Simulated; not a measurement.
# Zn4Th2, r2SCAN: a self-consistent calculation at fixed positions

Program: an electronic-structure code (development build), plane waves with its own PAW datasets. The cell is strained, with displaced atoms. It was generated, and needn't be a real material.

## Input

Lengths are in Å, energies in eV and positions fractional. Keys for the starting density, mixing and convergence are left out.

```yaml
crystal:
  lattice:
    - [4.49298, 0.086241, -0.007314]
    - [-2.177851, 3.882142, 3.812054]
    - [2.165757, -3.878917, 3.801362]
  atoms:
    - { symbol: Zn, position: [0.279877, 0.059559, 0.417084] }
    - { symbol: Zn, position: [0.31038, 0.594655, 0.880644] }
    - { symbol: Zn, position: [0.592259, 0.399566, 0.080326] }
    - { symbol: Zn, position: [0.641461, 0.877468, 0.575565] }
    - { symbol: Th, position: [0.020825, 0.008485, 0.992609] }
    - { symbol: Th, position: [0.908914, 0.454709, 0.461927] }
kpoints:
  mp_grid: { grid: [5, 4, 4], shift: [0.5, 0.0, 0.0] }
magnetization:
  spin_polarized: false
scf:
  occupations: { method: fermi_dirac }
  lower_state_search: "off"
hamiltonian:
  pseudopotentials: { kind: paw }
  xc: r2scan
basis:
  ecutwfc: 500
```

## Result

- Free energy: -39792.9752 eV per cell, -6632.1625 eV per atom (its zero depends on the PAW datasets)
- Energy extrapolated to zero smearing: -39792.8846 eV per cell
- Valence electrons: 72
- k-points at the start of the run: 42
- Spin: not polarised

Electrons near each atom are the smooth valence density's integral over a sphere (radii in Å: Zn 1.40, Th 1.40). The spheres may overlap, only waves up to 11 Å⁻¹ are summed, and the values aren't ionic charges.

| Atom | Electrons |
|---|---|
| Zn 1 | 11.43 |
| Zn 2 | 11.42 |
| Zn 3 | 11.39 |
| Zn 4 | 11.46 |
| Th 5 | 8.44 |
| Th 6 | 8.46 |

Long-wave Fourier components of the smooth valence density, as the integral over the cell of the density times exp(-iG·r), in electrons:

| h k l | d, Å | Re | Im |
|---|---|---|---|
| 0 1 0 | 5.465 | 0.45 | 0.44 |
| 0 0 1 | 5.460 | -1.38 | 0.10 |
| 1 0 0 | 3.963 | -8.72 | -3.26 |
| 0 1 -1 | 3.921 | -3.66 | -1.29 |
| 1 -1 0 | 3.873 | 4.18 | -1.57 |
| 1 0 1 | 3.862 | -0.35 | -5.53 |
| 1 -1 1 | 3.834 | -9.94 | -2.15 |
| 0 1 1 | 3.807 | -26.9 | -4.04 |
| 1 0 -1 | 2.802 | -2.60 | -1.55 |
| 1 1 0 | 2.799 | 3.45 | -3.87 |
| 1 -1 -1 | 2.748 | 21.8 | 1.63 |
| 1 1 1 | 2.742 | 20.3 | 10.1 |
| 0 2 0 | 2.733 | 16.9 | 4.04 |
| 0 0 2 | 2.730 | 19.1 | 3.24 |

This state isn't known to be the ground state.
